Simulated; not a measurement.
# Al2Ni2, PBE: a self-consistent calculation at fixed positions

Program: an electronic-structure code (development build), plane waves with its own PAW datasets. The cell is a known structure type with other elements put in, at an estimated volume, with no exact symmetry. It was generated, and needn't be a real material.

## Input

Lengths are in Å, energies in eV and positions fractional. Keys for the starting density, mixing and convergence are left out.

```yaml
crystal:
  lattice:
    - [2.920958, 0.062418, -0.042657]
    - [0.062418, 2.861382, 0.012389]
    - [-0.085314, 0.024778, 5.69433]
  atoms:
    - { symbol: Al, position: [0.97979, 0.988036, 0.00465] }
    - { symbol: Ni, position: [0.510677, 0.520058, 0.267712], spin: 1.95, spin_axis: [-0.77391, -0.62651, 0.09243] }
    - { symbol: Al, position: [0.97979, 0.988036, 0.50465] }
    - { symbol: Ni, position: [0.510677, 0.520058, 0.767712], spin: 1.95, spin_axis: [-0.5981, 0.77106, 0.21852] }
kpoints:
  mp_grid: { grid: [6, 6, 3], shift: [0.0, 0.5, 0.0] }
magnetization:
  noncollinear: true
  spin_orbit: false
scf:
  occupations: { method: methfessel_paxton, width: 0.0477 }
hamiltonian:
  pseudopotentials: { kind: paw }
  xc: pbe
basis:
  ecutwfc: 420
```

## Result

The moments were held by a constraint that the input above leaves out: spin_locking {"lock_directions": true}.

- Free energy: -12756.8303 eV per cell, -3189.2076 eV per atom (its zero depends on the PAW datasets)
- Energy extrapolated to zero smearing: -12756.8301 eV per cell
- Valence electrons: 42
- k-points at the start of the run: 54
- Spin: spinor wavefunctions, with every site's spin moment under 0.01 μB

Electrons near each atom are the smooth valence density's integral over a sphere (radii in Å: Al 1.40, Ni 1.38). The spheres may overlap, only waves up to 11 Å⁻¹ are summed, and the values aren't ionic charges.

| Atom | Electrons |
|---|---|
| Al 1 | 2.61 |
| Ni 2 | 17.97 |
| Al 3 | 2.61 |
| Ni 4 | 17.97 |

Long-wave Fourier components of the smooth valence density, as its integral over the cell times exp(-iG·r), in electrons:

| h k l | d, Å | Re | Im |
|---|---|---|---|
| 1 0 0 | 2.918 | -25.9 | 1.98 |
| 0 1 0 | 2.859 | -25.6 | 3.46 |
| 0 0 2 | 2.846 | -25.1 | 5.87 |
| 1 1 0 | 2.088 | 21.0 | -4.18 |
| 1 0 -2 | 2.068 | 21.0 | 3.29 |
| 0 1 2 | 2.027 | 19.6 | -7.21 |
| 1 0 2 | 2.008 | 19.8 | -6.00 |
| 0 1 -2 | 2.007 | 20.6 | 1.98 |
| 1 -1 0 | 1.999 | 20.5 | 1.21 |
| 1 1 -2 | 1.695 | -18.2 | -0.61 |
| 1 1 2 | 1.672 | -16.5 | 7.10 |
| 1 -1 -2 | 1.657 | -17.1 | -4.90 |
| 1 -1 2 | 1.615 | -17.1 | 2.78 |
| 2 0 0 | 1.459 | 14.8 | -2.07 |
